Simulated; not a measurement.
# GdPt, PBE: a self-consistent calculation at fixed positions

Program: an electronic-structure code (development build), plane waves with its own PAW datasets. The cell is a known structure type with other elements put in, then strained and with its atoms displaced. It was generated, and needn't be a real material.

## Input

Lengths are in Å, energies in eV and positions fractional. Keys for the starting density, mixing and convergence are left out.

```yaml
crystal:
  lattice:
    - [3.564877, -0.026035, 0.06812]
    - [-0.026035, 3.3854, 0.028931]
    - [0.06812, 0.028931, 3.608533]
  atoms:
    - { symbol: Gd, position: [0.929432, 0.922411, 0.987956] }
    - { symbol: Pt, position: [0.412867, 0.38278, 0.559922] }
kpoints:
  mp_grid: { grid: [5, 5, 5], shift: [0.0, 0.5, 0.0] }
magnetization:
  spin_polarized: false
scf:
  occupations: { method: fermi_dirac }
  lower_state_search: "off"
hamiltonian:
  pseudopotentials: { kind: paw }
  xc: pbe
basis:
  ecutwfc: 420
```

## Result

- Free energy: -21850.2285 eV per cell, -10925.1142 eV per atom (its zero depends on the PAW datasets)
- Energy extrapolated to zero smearing: -21849.8134 eV per cell
- Valence electrons: 36
- k-points at the start of the run: 63
- Spin: not polarised

Electrons near each atom are the smooth valence density's integral over a sphere (radii in Å: Gd 1.40, Pt 1.40). The spheres may overlap, only waves up to 11 Å⁻¹ are summed, and the values aren't ionic charges.

| Atom | Electrons |
|---|---|
| Gd 1 | 15.96 |
| Pt 2 | 16.98 |

Long-wave Fourier components of the smooth valence density, as the integral over the cell of the density times exp(-iG·r), in electrons:

| h k l | d, Å | Re | Im |
|---|---|---|---|
| 0 0 1 | 3.606 | 0.32 | 5.61 |
| 1 0 0 | 3.563 | 0.13 | -1.40 |
| 0 1 0 | 3.385 | 1.32 | -2.70 |
| 1 0 1 | 2.584 | 17.1 | 6.11 |
| 0 1 1 | 2.489 | 15.7 | 7.80 |
| 1 0 -1 | 2.487 | 13.5 | 10.2 |
| 1 -1 0 | 2.473 | 17.3 | -2.03 |
| 0 1 -1 | 2.447 | 11.7 | 11.2 |
| 1 1 0 | 2.435 | 7.54 | 15.1 |
| 1 1 1 | 2.055 | -0.37 | 0.63 |
| 1 -1 1 | 2.053 | 1.34 | 3.76 |
| 1 -1 -1 | 2.026 | 0.39 | -2.01 |
| 1 1 -1 | 1.983 | 4.85 | -1.23 |
| 0 0 2 | 1.803 | 9.22 | -2.75 |

This state isn't known to be the ground state. Spin polarisation was switched off, and a magnetic state may lie much lower.
